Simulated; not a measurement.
# Cs2In2Te4, HSE06: a self-consistent calculation at fixed positions

Program: an electronic-structure code (development build), plane waves with its own PAW datasets. The cell is a known structure type with other elements put in, then strained and with its atoms displaced. It was generated, and needn't be a real material.

## Input

Lengths are in Å, energies in eV and positions fractional. Keys for the starting density, mixing and convergence are left out.

```yaml
crystal:
  lattice:
    - [-4.303698, 4.299417, 3.888037]
    - [4.267696, -4.221203, 3.757169]
    - [4.518246, 4.435751, -3.798419]
  atoms:
    - { symbol: Cs, position: [0.254872, 0.244617, 0.004685] }
    - { symbol: Cs, position: [0.75393, 0.75812, 0.000132] }
    - { symbol: In, position: [0.758955, 0.256906, 0.512884] }
    - { symbol: In, position: [0.254837, 0.744659, 0.513836] }
    - { symbol: Te, position: [0.680539, 0.16912, 0.848836] }
    - { symbol: Te, position: [0.177939, 0.328791, 0.512576] }
    - { symbol: Te, position: [0.299203, 0.813578, 0.13717] }
    - { symbol: Te, position: [0.828005, 0.673087, 0.493904] }
kpoints:
  mp_grid: { grid: [2, 2, 2], shift: [0, 0, 0] }
magnetization:
  spin_polarized: false
scf:
  occupations: { method: fermi_dirac }
hamiltonian:
  pseudopotentials: { kind: paw }
  xc: hse06
basis:
  ecutwfc: 420
```

## Result

The hybrid ran on the mesh above. Its free energy and density were then corrected to a 3×3×3 mesh, by adding the change that a PBE run showed between the two meshes.

- Free energy: -50498.3634 eV per cell, -6312.2954 eV per atom (its zero depends on the PAW datasets)
- Valence electrons: 108
- k-points at the start of the run: 8
- Spin: not polarised

Electrons near each atom are the smooth valence density's integral over a sphere (radii in Å: Cs 1.40, In 1.40, Te 1.40). The spheres may overlap, only waves up to 11 Å⁻¹ are summed, and the values aren't ionic charges.

| Atom | Electrons |
|---|---|
| Cs 1 | 6.72 |
| Cs 2 | 6.72 |
| In 3 | 11.32 |
| In 4 | 11.34 |
| Te 5 | 14.13 |
| Te 6 | 14.16 |
| Te 7 | 14.10 |
| Te 8 | 14.15 |

Long-wave Fourier components of the smooth valence density, as the integral over the cell of the density times exp(-iG·r), in electrons:

| h k l | d, Å | Re | Im |
|---|---|---|---|
| 0 0 1 | 6.346 | -19.3 | 2.95 |
| 1 -1 0 | 6.042 | -20.5 | 0.12 |
| 1 0 0 | 5.810 | 2.71 | -0.91 |
| 1 0 -1 | 5.794 | -0.11 | 0.20 |
| 0 1 0 | 5.736 | -1.16 | 0.77 |
| 0 1 -1 | 5.691 | 1.06 | 0.14 |
| 1 -1 -1 | 4.389 | 3.50 | 1.18 |
| 1 -1 1 | 4.363 | -2.15 | -3.03 |
| 1 1 -1 | 3.822 | 18.7 | 1.13 |
| 1 0 1 | 3.555 | -29.5 | -1.87 |
| 0 1 1 | 3.545 | 33.0 | 1.72 |
| 1 0 -2 | 3.544 | 33.8 | -0.23 |
| 0 1 -2 | 3.513 | -28.9 | 0.34 |
| 2 -1 -1 | 3.461 | -33.6 | -0.13 |

This state isn't known to be the ground state.
